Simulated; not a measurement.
# Ga2P2O8, a composed functional: a self-consistent calculation at fixed positions

Program: an electronic-structure code (development build), plane waves with its own PAW datasets. The cell is a known structure type with other elements put in, at an estimated volume. It was generated, and needn't be a real material.

## Input

Lengths are in Å, energies in eV and positions fractional. Keys for the starting density, mixing and convergence are left out.

```yaml
crystal:
  lattice:
    - [5.15974, 0.0, 0.0]
    - [-2.547977, 4.480656, 0.0]
    - [0.0, 0.0, 8.431199]
  atoms:
    - { symbol: Ga, position: [0.3539, 0.6361, 0.0625] }
    - { symbol: Ga, position: [0.6461, 0.3639, 0.5625] }
    - { symbol: P, position: [0.3137, 0.6982, 0.4371] }
    - { symbol: P, position: [0.6863, 0.3018, 0.9371] }
    - { symbol: O, position: [0.3346, 0.6673, 0.2621] }
    - { symbol: O, position: [0.6654, 0.3327, 0.7621] }
    - { symbol: O, position: [0.545, 0.978, 0.9774] }
    - { symbol: O, position: [0.455, 0.022, 0.4774] }
    - { symbol: O, position: [0.007, 0.451, 0.9837] }
    - { symbol: O, position: [0.993, 0.549, 0.4837] }
    - { symbol: O, position: [0.535, 0.441, 0.0247] }
    - { symbol: O, position: [0.465, 0.559, 0.5247] }
kpoints:
  mp_grid: { grid: [4, 4, 2], shift: [0.0, 0.0, 0.0] }
magnetization:
  spin_polarized: false
scf:
  occupations: { method: cold, width: 0.1899 }
  lower_state_search: "off"
hamiltonian:
  pseudopotentials: { kind: paw }
  xc: { exchange: r2scan, correlation: pbe }
basis:
  ecutwfc: 500
```

## Result

- Free energy: -13652.2545 eV per cell, -1137.6879 eV per atom (its zero depends on the PAW datasets)
- Energy extrapolated to zero smearing: -13652.2545 eV per cell
- Valence electrons: 84
- k-points at the start of the run: 20
- Spin: not polarised

Electrons near each atom are the smooth valence density's integral over a sphere (radii in Å: Ga 1.40, P 1.39, O 0.95). The spheres may overlap, only waves up to 11 Å⁻¹ are summed, and the values aren't ionic charges.

| Atom | Electrons |
|---|---|
| Ga 1 | 14.78 |
| Ga 2 | 14.78 |
| P 3 | 10.72 |
| P 4 | 10.72 |
| O 5 | 6.14 |
| O 6 | 6.14 |
| O 7 | 6.14 |
| O 8 | 6.14 |
| O 9 | 6.15 |
| O 10 | 6.15 |
| O 11 | 6.13 |
| O 12 | 6.13 |

Long-wave Fourier components of the smooth valence density, as the integral over the cell of the density times exp(-iG·r), in electrons:

| h k l | d, Å | Re | Im |
|---|---|---|---|
| 1 0 0 | 4.485 | -30.5 | 0.00 |
| 0 1 0 | 4.481 | -30.6 | 0.00 |
| 1 -1 0 | 4.458 | -24.7 | 0.00 |
| 0 0 2 | 4.216 | 38.3 | -7.38 |
| 1 0 1 | 3.960 | -16.7 | -5.39 |
| 1 0 -1 | 3.960 | 16.7 | -5.39 |
| 0 1 1 | 3.957 | 16.1 | 3.76 |
| 0 1 -1 | 3.957 | -16.1 | 3.76 |
| 1 -1 1 | 3.941 | 15.8 | 16.7 |
| 1 -1 -1 | 3.941 | -15.8 | 16.7 |
| 1 0 2 | 3.072 | -12.0 | 8.38 |
| 1 0 -2 | 3.072 | -12.0 | -8.38 |
| 0 1 2 | 3.070 | -12.5 | 10.4 |
| 0 1 -2 | 3.070 | -12.5 | -10.4 |

This state isn't known to be the ground state.
